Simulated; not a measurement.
# LaCuGa3, PBE: a self-consistent calculation at fixed positions

Program: an electronic-structure code (development build), plane waves with its own PAW datasets. The cell is strained, with displaced atoms. It was generated, and needn't be a real material.

## Input

Lengths are in Å, energies in eV and positions fractional. Keys for the starting density, mixing and convergence are left out.

```yaml
crystal:
  lattice:
    - [0.001391, 4.371524, 0.005794]
    - [4.324437, 0.001391, -0.014624]
    - [2.180749, 2.179392, -5.239404]
  atoms:
    - { symbol: La, position: [0.098598, 0.146357, 0.754989] }
    - { symbol: Cu, position: [0.540071, 0.525005, 0.948223] }
    - { symbol: Ga, position: [0.88506, 0.393907, 0.227325] }
    - { symbol: Ga, position: [0.416789, 0.883473, 0.236143] }
    - { symbol: Ga, position: [0.727135, 0.757935, 0.512132] }
kpoints:
  mp_grid: { grid: [5, 5, 4], shift: [0.5, 0.5, 0.5] }
magnetization:
  spin_polarized: true
  magnetic_field: 230.51
scf:
  occupations: { method: cold, width: 0.1108 }
hamiltonian:
  pseudopotentials: { kind: paw }
  xc: pbe
basis:
  ecutwfc: 420
```

## Result

- Free energy: -24226.6775 eV per cell, -4845.3355 eV per atom (its zero depends on the PAW datasets)
- Energy extrapolated to zero smearing: -24226.6775 eV per cell
- Valence electrons: 69
- k-points at the start of the run: 50
- Spin: collinear
- Total spin moment of the cell: about 0.1 μB

Electrons near each atom are the smooth valence density's integral over a sphere (radii in Å: La 1.40, Cu 1.40, Ga 1.40). The spheres may overlap, only waves up to 11 Å⁻¹ are summed, and the values aren't ionic charges. The spin moments are the program's own, from other spheres that don't overlap.

| Atom | Electrons | Spin moment, μB |
|---|---|---|
| La 1 | 8.21 | 0.01 |
| Cu 2 | 18.69 | 0.01 |
| Ga 3 | 12.06 | 0.01 |
| Ga 4 | 12.08 | 0.01 |
| Ga 5 | 12.29 | 0.00 |

Long-wave Fourier components of the smooth valence density, as its integral over the cell times exp(-iG·r), in electrons:

| h k l | d, Å | Re | Im |
|---|---|---|---|
| 0 0 1 | 5.235 | 7.92 | -8.49 |
| 1 0 0 | 4.038 | -13.6 | 12.6 |
| 1 0 1 | 4.030 | -9.95 | -5.07 |
| 0 1 1 | 4.006 | -12.4 | -9.55 |
| 0 1 0 | 3.987 | -12.4 | 8.75 |
| 1 1 1 | 3.075 | 9.75 | 1.40 |
| 1 -1 0 | 3.073 | 9.35 | 3.01 |
| 1 0 -1 | 2.731 | -12.7 | -4.17 |
| 0 1 2 | 2.725 | -12.6 | 4.82 |
| 1 0 2 | 2.724 | -13.3 | 3.54 |
| 0 1 -1 | 2.707 | -15.4 | -4.77 |
| 1 -1 -1 | 2.658 | 2.12 | -27.4 |
| 1 1 2 | 2.655 | 5.26 | 23.7 |
| 1 1 0 | 2.648 | 0.06 | -25.7 |

This state isn't known to be the ground state.
